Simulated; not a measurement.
# CoCl2, r2SCAN: a self-consistent calculation at fixed positions

Program: an electronic-structure code (development build), plane waves with its own PAW datasets. The cell is strained, with displaced atoms. It was generated, and needn't be a real material.

## Input

Lengths are in Å, energies in eV and positions fractional. Keys for the starting density, mixing and convergence are left out.

```yaml
crystal:
  lattice:
    - [3.424935, -0.001989, 0.001954]
    - [-1.71419, 2.97789, 0.003666]
    - [-1.70986, 1.00202, 5.585453]
  atoms:
    - { symbol: Co, position: [0.031125, 0.032241, 0.978412] }
    - { symbol: Cl, position: [0.615885, 0.376359, 0.798027] }
    - { symbol: Cl, position: [0.400694, 0.620266, 0.237686] }
kpoints:
  mp_grid: { grid: [6, 6, 3], shift: [0.5, 0.5, 0.5] }
magnetization:
  spin_polarized: false
scf:
  occupations: { method: gaussian, width: 0.0262 }
  lower_state_search: "off"
hamiltonian:
  pseudopotentials: { kind: paw }
  xc: r2scan
basis:
  ecutwfc: 500
```

## Result

- Free energy: -7299.9145 eV per cell, -2433.3048 eV per atom (its zero depends on the PAW datasets)
- Energy extrapolated to zero smearing: -7299.9134 eV per cell
- Valence electrons: 31
- k-points at the start of the run: 54
- Spin: not polarised

Electrons near each atom are the smooth valence density's integral over a sphere (radii in Å: Co 1.39, Cl 1.28). The spheres may overlap, only waves up to 11 Å⁻¹ are summed, and the values aren't ionic charges.

| Atom | Electrons |
|---|---|
| Co 1 | 16.81 |
| Cl 2 | 6.42 |
| Cl 3 | 6.24 |

Long-wave Fourier components of the smooth valence density, as its integral over the cell times exp(-iG·r), in electrons:

| h k l | d, Å | Re | Im |
|---|---|---|---|
| 0 0 1 | 5.585 | 17.3 | 1.78 |
| 0 1 0 | 2.929 | 7.32 | -2.58 |
| 1 -1 -1 | 2.925 | 5.92 | -1.94 |
| 1 0 0 | 2.923 | 6.95 | -2.14 |
| 0 1 1 | 2.808 | 15.5 | -1.15 |
| 1 -1 0 | 2.799 | 12.9 | 0.05 |
| 1 0 -1 | 2.795 | 14.3 | -3.78 |
| 0 0 2 | 2.792 | 6.05 | 4.56 |
| 1 0 1 | 2.424 | 7.48 | -0.08 |
| 1 -1 -2 | 2.424 | 8.40 | -3.31 |
| 0 1 -1 | 2.423 | 6.57 | -4.21 |
| 0 1 2 | 2.229 | 14.0 | -0.01 |
| 1 -1 1 | 2.222 | 14.1 | 0.85 |
| 1 0 -2 | 2.219 | 12.9 | -4.14 |

This state isn't known to be the ground state.
